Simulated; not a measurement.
# Ge3Ag3Er3, a composed functional: a self-consistent calculation at fixed positions

Program: an electronic-structure code (development build), plane waves with its own PAW datasets. The cell is a known structure type with other elements put in, at an estimated volume. It was generated, and needn't be a real material.

## Input

Lengths are in Å, energies in eV and positions fractional. Keys for the starting density, mixing and convergence are left out.

```yaml
crystal:
  lattice:
    - [3.56674016, 6.1777754, 0.0]
    - [-3.56674016, 6.1777754, 0.0]
    - [0.0, 0.0, 4.2124635]
  atoms:
    - { symbol: Ge, position: [0.0, 0.0, 0.0] }
    - { symbol: Ag, position: [0.24925, 0.75075, 0.5] }
    - { symbol: Ag, position: [0.75075, 0.0, 0.5] }
    - { symbol: Ag, position: [0.0, 0.24925, 0.5] }
    - { symbol: Er, position: [0.58268, 0.41732, 0.0] }
    - { symbol: Er, position: [0.41732, 0.0, 0.0] }
    - { symbol: Er, position: [0.0, 0.58268, 0.0] }
    - { symbol: Ge, position: [0.3333, 0.3334, 0.5] }
    - { symbol: Ge, position: [0.6667, 0.6666, 0.5] }
kpoints:
  mp_grid: { grid: [3, 3, 4], shift: [0.0, 0.0, 0.5] }
magnetization:
  spin_polarized: false
scf:
  occupations: { method: fermi_dirac }
  lower_state_search: "off"
hamiltonian:
  pseudopotentials: { kind: paw }
  xc: { exchange: slater, correlation: lda }
basis:
  ecutwfc: 420
```

## Result

- Free energy: -70612.7726 eV per cell, -7845.8636 eV per atom (its zero depends on the PAW datasets)
- Energy extrapolated to zero smearing: -70611.9075 eV per cell
- Valence electrons: 165
- k-points at the start of the run: 8
- Spin: not polarised

Electrons near each atom are the smooth valence density's integral over a sphere (radii in Å: Ge 1.40, Ag 1.40, Er 1.40). The spheres may overlap, only waves up to 11 Å⁻¹ are summed, and the values aren't ionic charges.

| Atom | Electrons |
|---|---|
| Ge 1 | 12.98 |
| Ag 2 | 18.13 |
| Ag 3 | 18.13 |
| Ag 4 | 18.13 |
| Er 5 | 20.02 |
| Er 6 | 20.02 |
| Er 7 | 20.02 |
| Ge 8 | 13.07 |
| Ge 9 | 13.07 |

Long-wave Fourier components of the smooth valence density, as its integral over the cell times exp(-iG·r), in electrons:

| h k l | d, Å | Re | Im |
|---|---|---|---|
| 1 0 0 | 6.178 | 2.85 | 0.00 |
| 1 1 0 | 6.178 | 2.85 | 0.00 |
| 0 1 0 | 6.178 | 2.84 | 0.00 |
| 0 0 1 | 4.213 | -5.10 | 0.00 |
| 2 1 0 | 3.567 | -1.75 | 1.76 |
| 1 -1 0 | 3.567 | -1.75 | -1.76 |
| 1 2 0 | 3.567 | -1.75 | -1.76 |
| 1 0 1 | 3.480 | -4.70 | 0.00 |
| 1 0 -1 | 3.480 | -4.70 | 0.00 |
| 1 1 1 | 3.480 | -4.70 | 0.00 |
| 1 1 -1 | 3.480 | -4.70 | 0.00 |
| 0 1 1 | 3.480 | -4.69 | 0.00 |
| 0 1 -1 | 3.480 | -4.69 | 0.00 |
| 2 0 0 | 3.089 | 16.8 | 0.00 |

This state isn't known to be the ground state.
